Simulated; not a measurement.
# SrF4, r2SCAN: a self-consistent calculation at fixed positions

Program: an electronic-structure code (development build), plane waves with its own PAW datasets. The system is an isolated atom, molecule or cluster in a periodic box.

## Input

Lengths are in Å, energies in eV and positions fractional. Keys for the starting density, mixing and convergence are left out.

```yaml
crystal:
  lattice:
    - [13.883863, 0.0, 0.0]
    - [0.0, 13.883863, 0.0]
    - [0.0, 0.0, 13.883863]
  atoms:
    - { symbol: Sr, position: [0.5, 0.5, 0.5] }
    - { symbol: F, position: [0.5, 0.355102362, 0.600596047] }
    - { symbol: F, position: [0.355102362, 0.5, 0.600596047] }
    - { symbol: F, position: [0.5, 0.644897638, 0.600596047] }
    - { symbol: F, position: [0.644897638, 0.5, 0.600596047] }
kpoints:
  mp_grid: { grid: [1, 1, 1], shift: [0.0, 0.0, 0.0] }
magnetization:
  spin_polarized: false
scf:
  occupations: { method: fermi_dirac, width: 0.0854 }
  lower_state_search: "off"
hamiltonian:
  pseudopotentials: { kind: paw }
  xc: r2scan
basis:
  ecutwfc: 500
```

## Result

- Free energy: -6789.6195 eV per cell, -1357.9239 eV per atom (its zero depends on the PAW datasets)
- Energy extrapolated to zero smearing: -6789.4420 eV per cell
- Valence electrons: 38
- k-points at the start of the run: 1
- Spin: not polarised

Electrons near each atom are the smooth valence density's integral over a sphere (radii in Å: Sr 1.40, F 0.96). The spheres may overlap, only waves up to 11 Å⁻¹ are summed, and the values aren't ionic charges.

| Atom | Electrons |
|---|---|
| Sr 1 | 7.96 |
| F 2 | 6.49 |
| F 3 | 6.49 |
| F 4 | 6.49 |
| F 5 | 6.49 |

Long-wave Fourier components of the smooth valence density, as its integral over the cell times exp(-iG·r), in electrons:

| h k l | d, Å | Re | Im |
|---|---|---|---|
| 0 0 1 | 13.884 | -31.7 | 17.1 |
| 0 1 0 | 13.884 | -31.7 | 0.00 |
| 1 0 0 | 13.884 | -31.7 | 0.00 |
| 0 1 1 | 9.817 | 26.7 | -13.6 |
| 0 1 -1 | 9.817 | 26.7 | 13.6 |
| 1 0 1 | 9.817 | 26.7 | -13.6 |
| 1 0 -1 | 9.817 | 26.7 | 13.6 |
| 1 1 0 | 9.817 | 25.6 | 0.00 |
| 1 -1 0 | 9.817 | 25.6 | 0.00 |
| 1 1 1 | 8.016 | -21.8 | 10.2 |
| 1 1 -1 | 8.016 | -21.8 | -10.2 |
| 1 -1 1 | 8.016 | -21.8 | 10.2 |
| 1 -1 -1 | 8.016 | -21.8 | -10.2 |
| 0 0 2 | 6.942 | 16.1 | -26.4 |

This state isn't known to be the ground state.
